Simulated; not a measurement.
# O6Cu6Cs6, PBE +U: a self-consistent calculation at fixed positions

Program: an electronic-structure code (development build), plane waves with its own PAW datasets. The cell is a slab in vacuum. It was generated, and needn't be a real material.

## Input

Lengths are in Å, energies in eV and positions fractional. Keys for the starting density, mixing and convergence are left out.

```yaml
crystal:
  lattice:
    - [5.919939, 0.0, 0.0]
    - [-0.169654, 4.984808, 0.0]
    - [0.0, 0.0, 27.73419]
  atoms:
    - { symbol: O, position: [0.317254, 0.747503, 0.018579] }
    - { symbol: O, position: [0.82405, 0.782101, 0.203041] }
    - { symbol: O, position: [0.339784, 0.750374, 0.388795] }
    - { symbol: O, position: [0.930641, 0.237722, 0.066928] }
    - { symbol: O, position: [0.446149, 0.272779, 0.250198] }
    - { symbol: O, position: [0.968454, 0.271605, 0.435545] }
    - { symbol: Cu, position: [0.115658, 0.018833, 0.039318], spin: 1.0 }
    - { symbol: Cu, position: [0.639873, 0.019949, 0.228733], spin: 1.0 }
    - { symbol: Cu, position: [0.142494, 0.021743, 0.414847], spin: 1.0 }
    - { symbol: Cu, position: [0.111692, 0.511862, 0.040872], spin: 1.0 }
    - { symbol: Cu, position: [0.610973, 0.514391, 0.231439], spin: 1.0 }
    - { symbol: Cu, position: [0.159931, 0.533466, 0.415365], spin: 1.0 }
    - { symbol: Cs, position: [0.640837, 0.779378, 0.103512] }
    - { symbol: Cs, position: [0.123946, 0.790827, 0.289323] }
    - { symbol: Cs, position: [0.657362, 0.744009, 0.473038] }
    - { symbol: Cs, position: [0.13406, 0.25654, 0.163949] }
    - { symbol: Cs, position: [0.64685, 0.28177, 0.354055] }
    - { symbol: Cs, position: [0.152427, 0.304635, 0.538032] }
kpoints:
  mp_grid: { grid: [3, 4, 1], shift: [0.5, 0.0, 0.0] }
magnetization:
  spin_polarized: true
scf:
  occupations: { method: fermi_dirac, width: 0.0129 }
hamiltonian:
  pseudopotentials: { kind: paw }
  xc: pbe
  hubbard:
    sites: [{ species: Cu, l: d, u_eff: 6.66 }]
    projectors: all-electron-ortho-atomic
basis:
  ecutwfc: 420
```

## Result

- Free energy: -77172.2717 eV per cell, -4287.3484 eV per atom (its zero depends on the PAW datasets)
- Energy extrapolated to zero smearing: -77172.2683 eV per cell
- Valence electrons: 204
- k-points at the start of the run: 7
- Spin: collinear

Electrons near each atom are the smooth valence density's integral over a sphere (radii in Å: O 0.95, Cu 1.40, Cs 1.40). The spheres may overlap, only waves up to 11 Å⁻¹ are summed, and the values aren't ionic charges. The spin moments are the program's own, from other spheres that don't overlap.

| Atom | Electrons | Spin moment, μB |
|---|---|---|
| O 1 | 5.53 | 0.31 |
| O 2 | 5.62 | 0.00 |
| O 3 | 5.71 | 0.00 |
| O 4 | 5.63 | 0.16 |
| O 5 | 5.80 | 0.00 |
| O 6 | 5.71 | 0.00 |
| Cu 7 | 19.19 | 0.14 |
| Cu 8 | 19.36 | 0.00 |
| Cu 9 | 19.25 | 0.00 |
| Cu 10 | 19.24 | 0.16 |
| Cu 11 | 19.72 | 0.00 |
| Cu 12 | 19.87 | 0.00 |
| Cs 13 | 6.70 | 0.00 |
| Cs 14 | 6.71 | 0.00 |
| Cs 15 | 6.68 | 0.01 |
| Cs 16 | 6.71 | 0.00 |
| Cs 17 | 6.72 | 0.00 |
| Cs 18 | 6.68 | 0.01 |

Long-wave Fourier components of the smooth valence density, as its integral over the cell times exp(-iG·r), in electrons:

| h k l | d, Å | Re | Im |
|---|---|---|---|
| 0 0 1 | 27.734 | -1.27 | -115 |
| 0 0 2 | 13.867 | 22.7 | 2.18 |
| 0 0 3 | 9.245 | 7.19 | -39.9 |
| 0 0 4 | 6.934 | 35.8 | 13.7 |
| 1 0 0 | 5.917 | 25.7 | -28.9 |
| 1 0 1 | 5.786 | 11.2 | 13.2 |
| 1 0 -1 | 5.786 | -0.35 | -1.27 |
| 0 0 5 | 5.547 | 62.2 | -83.0 |
| 1 0 2 | 5.442 | 79.1 | -53.4 |
| 1 0 -2 | 5.442 | 36.8 | -59.7 |
| 0 1 0 | 4.985 | -0.97 | 0.19 |
| 1 0 3 | 4.983 | -36.0 | -91.9 |
| 1 0 -3 | 4.983 | 74.3 | 25.7 |
| 0 1 1 | 4.906 | 5.54 | 2.70 |

This state isn't known to be the ground state.
